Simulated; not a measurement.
# Th2O2S2, PBE: a self-consistent calculation at fixed positions

Program: an electronic-structure code (development build), plane waves with its own PAW datasets. The cell is strained, with displaced atoms. It was generated, and needn't be a real material.

## Input

Lengths are in Å, energies in eV and positions fractional. Keys for the starting density, mixing and convergence are left out.

```yaml
crystal:
  lattice:
    - [3.968031, 0.095349, 0.008249]
    - [0.095349, 3.908447, -0.050035]
    - [0.014042, -0.085171, 6.57324]
  atoms:
    - { symbol: Th, position: [0.003275, 0.491885, 0.201039] }
    - { symbol: Th, position: [0.514295, 0.002675, 0.800626] }
    - { symbol: O, position: [0.014269, 0.995608, 0.005658] }
    - { symbol: O, position: [0.478036, 0.461643, 0.001081] }
    - { symbol: S, position: [0.010871, 0.472539, 0.661533] }
    - { symbol: S, position: [0.529034, 0.993169, 0.360053] }
kpoints:
  mp_grid: { grid: [5, 5, 3], shift: [0.5, 0.5, 0.5] }
magnetization:
  spin_polarized: false
scf:
  occupations: { method: fermi_dirac }
  lower_state_search: "off"
hamiltonian:
  pseudopotentials: { kind: paw }
  xc: pbe
basis:
  ecutwfc: 420
```

## Result

- Free energy: -29419.0199 eV per cell, -4903.1700 eV per atom (its zero depends on the PAW datasets)
- Energy extrapolated to zero smearing: -29419.0199 eV per cell
- Valence electrons: 48
- k-points at the start of the run: 38
- Spin: not polarised

Electrons near each atom are the smooth valence density's integral over a sphere (radii in Å: Th 1.40, O 0.95, S 1.32). The spheres may overlap, only waves up to 11 Å⁻¹ are summed, and the values aren't ionic charges.

| Atom | Electrons |
|---|---|
| Th 1 | 8.63 |
| Th 2 | 8.66 |
| O 3 | 5.78 |
| O 4 | 5.80 |
| S 5 | 5.49 |
| S 6 | 5.48 |

Long-wave Fourier components of the smooth valence density, as its integral over the cell times exp(-iG·r), in electrons:

| h k l | d, Å | Re | Im |
|---|---|---|---|
| 0 0 1 | 6.572 | 11.0 | 0.14 |
| 1 0 0 | 3.965 | 0.11 | -0.31 |
| 0 1 0 | 3.904 | 0.22 | -2.00 |
| 1 0 1 | 3.402 | 0.45 | -5.35 |
| 0 1 -1 | 3.395 | -0.63 | -4.72 |
| 1 0 -1 | 3.387 | 0.18 | 2.77 |
| 0 1 1 | 3.319 | 0.24 | 2.68 |
| 0 0 2 | 3.286 | 0.15 | -0.06 |
| 1 1 0 | 2.852 | -3.42 | 1.70 |
| 1 -1 0 | 2.717 | -2.13 | 0.56 |
| 1 1 -1 | 2.631 | 8.56 | 1.62 |
| 1 1 1 | 2.602 | 8.55 | 0.95 |
| 0 1 -2 | 2.547 | 1.06 | -7.02 |
| 1 0 2 | 2.536 | -1.19 | -7.91 |

This state isn't known to be the ground state.
